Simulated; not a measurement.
# NiF6Au, r2SCAN +U: a self-consistent calculation at fixed positions

Program: an electronic-structure code (development build), plane waves with its own PAW datasets. The cell is a known structure type with other elements put in, then strained and with its atoms displaced. It was generated, and needn't be a real material.

## Input

Lengths are in Å, energies in eV and positions fractional. Keys for the starting density, mixing and convergence are left out.

```yaml
crystal:
  lattice:
    - [5.091075, 0.071844, -0.035977]
    - [-2.483319, 4.37679, 0.06046]
    - [-2.558075, 1.480343, 4.639595]
  atoms:
    - { symbol: Ni, position: [0.500342, 0.511965, 0.489909] }
    - { symbol: F, position: [0.244299, 0.110101, 0.751124] }
    - { symbol: F, position: [0.892324, 0.377569, 0.754723] }
    - { symbol: F, position: [0.629729, 0.77112, 0.751532] }
    - { symbol: F, position: [0.750359, 0.88866, 0.251048] }
    - { symbol: F, position: [0.09798, 0.608787, 0.248794] }
    - { symbol: F, position: [0.362888, 0.252644, 0.241701] }
    - { symbol: Au, position: [0.002606, 0.018663, 0.00257] }
kpoints:
  mp_grid: { grid: [4, 4, 4], shift: [0.0, 0.0, 0.0] }
magnetization:
  spin_polarized: true
scf:
  occupations: { method: fermi_dirac, width: 0.012 }
hamiltonian:
  pseudopotentials: { kind: paw }
  xc: r2scan
  hubbard:
    projectors: all-electron-ortho-atomic
    sites: [{ species: Ni, l: d, u_eff: 1.66 }]
basis:
  ecutwfc: 500
```

## Result

- Free energy: -23860.9903 eV per cell, -2982.6238 eV per atom (its zero depends on the PAW datasets)
- Energy extrapolated to zero smearing: -23860.9903 eV per cell
- Valence electrons: 79
- k-points at the start of the run: 36
- Spin: collinear
- Total spin moment of the cell: about 1.0 μB

Electrons near each atom are the smooth valence density's integral over a sphere (radii in Å: Ni 1.38, F 0.96, Au 1.40). The spheres may overlap, only waves up to 11 Å⁻¹ are summed, and the values aren't ionic charges. The spin moments are the program's own, from other spheres that don't overlap.

| Atom | Electrons | Spin moment, μB |
|---|---|---|
| Ni 1 | 17.37 | 1.68 |
| F 2 | 6.72 | -0.13 |
| F 3 | 6.78 | 0.01 |
| F 4 | 6.71 | -0.03 |
| F 5 | 6.76 | -0.11 |
| F 6 | 6.70 | 0.03 |
| F 7 | 6.77 | -0.03 |
| Au 8 | 18.46 | -0.39 |

Eigenvalues of the Hubbard occupation matrices (spin up; spin down):

- Ni 1 3d: 0.98 0.98 1.00 1.00 1.00; 0.10 0.13 0.99 0.99 1.00

Long-wave Fourier components of the smooth valence density, as its integral over the cell times exp(-iG·r), in electrons:

| h k l | d, Å | Re | Im |
|---|---|---|---|
| 0 0 1 | 4.606 | 0.05 | -1.20 |
| 1 0 0 | 4.244 | 0.96 | -0.10 |
| 1 -1 -1 | 4.180 | -0.58 | 1.96 |
| 0 1 0 | 4.178 | 0.14 | -0.91 |
| 1 0 -1 | 3.754 | 31.7 | -0.90 |
| 0 1 1 | 3.752 | 31.2 | -1.05 |
| 1 -1 0 | 3.648 | 31.7 | 3.44 |
| 1 -1 -2 | 2.736 | 19.8 | 0.24 |
| 1 0 1 | 2.728 | 19.7 | 0.08 |
| 0 1 -1 | 2.694 | 19.5 | -4.23 |
| 1 1 0 | 2.578 | 6.25 | -2.14 |
| 2 -1 -1 | 2.545 | 10.2 | 0.69 |
| 1 -2 -1 | 2.515 | 7.03 | 2.65 |
| 0 1 2 | 2.363 | -4.02 | -1.71 |

This state isn't known to be the ground state.
